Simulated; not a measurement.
# Te4In2Rb2, r2SCAN with spin-orbit coupling: a self-consistent calculation at fixed positions

Program: an electronic-structure code (development build), plane waves with its own PAW datasets. The cell is a known structure type with other elements put in, at an estimated volume. It was generated, and needn't be a real material.

## Input

Lengths are in Å, energies in eV and positions fractional. Keys for the starting density, mixing and convergence are left out.

```yaml
crystal:
  lattice:
    - [-4.357434, 4.357434, 3.708709]
    - [4.357434, -4.357434, 3.708709]
    - [4.357434, 4.357434, -3.708709]
  atoms:
    - { symbol: Te, position: [0.6731, 0.1731, 0.8462] }
    - { symbol: Te, position: [0.1731, 0.3269, 0.5] }
    - { symbol: Te, position: [0.3269, 0.8269, 0.1538] }
    - { symbol: Te, position: [0.8269, 0.6731, 0.5] }
    - { symbol: In, position: [0.25, 0.25, 0.0] }
    - { symbol: In, position: [0.75, 0.75, 0.0] }
    - { symbol: Rb, position: [0.75, 0.25, 0.5] }
    - { symbol: Rb, position: [0.25, 0.75, 0.5] }
kpoints:
  mp_grid: { grid: [3, 3, 3], shift: [0.5, 0.5, 0.5] }
magnetization:
  noncollinear: true
  spin_orbit: true
scf:
  occupations: { method: fermi_dirac, width: 0.13 }
hamiltonian:
  pseudopotentials: { kind: paw_fr }
  xc: r2scan
basis:
  ecutwfc: 500
```

## Result

- Free energy: -45681.6857 eV per cell, -5710.2107 eV per atom (its zero depends on the PAW datasets)
- Energy extrapolated to zero smearing: -45681.4433 eV per cell
- Valence electrons: 108
- k-points at the start of the run: 6
- Spin: spinor wavefunctions, with every site's spin moment under 0.01 μB

Electrons near each atom are the smooth valence density's integral over a sphere (radii in Å: Te 1.40, In 1.40, Rb 1.40). The spheres may overlap, only waves up to 11 Å⁻¹ are summed, and the values aren't ionic charges.

| Atom | Electrons |
|---|---|
| Te 1 | 14.11 |
| Te 2 | 14.11 |
| Te 3 | 14.11 |
| Te 4 | 14.11 |
| In 5 | 11.18 |
| In 6 | 11.18 |
| Rb 7 | 7.74 |
| Rb 8 | 7.74 |

Long-wave Fourier components of the smooth valence density, as its integral over the cell times exp(-iG·r), in electrons:

| h k l | d, Å | Re | Im |
|---|---|---|---|
| 0 0 1 | 6.162 | -4.27 | 0.00 |
| 1 -1 0 | 6.162 | -4.27 | 0.00 |
| 1 -1 1 | 4.357 | 3.49 | 0.00 |
| 1 -1 -1 | 4.357 | 3.49 | 0.00 |
| 1 1 -1 | 3.709 | 16.3 | 0.00 |
| 0 1 1 | 3.450 | 30.7 | 0.00 |
| 0 1 -2 | 3.450 | -30.7 | 0.00 |
| 1 0 1 | 3.450 | -30.7 | 0.00 |
| 1 0 -2 | 3.450 | 30.7 | 0.00 |
| 1 -2 0 | 3.450 | -30.7 | 0.00 |
| 1 -2 1 | 3.450 | 30.7 | 0.00 |
| 2 -1 0 | 3.450 | 30.7 | 0.00 |
| 2 -1 -1 | 3.450 | -30.7 | 0.00 |
| 0 2 -1 | 3.178 | -15.4 | 0.00 |

This state isn't known to be the ground state.
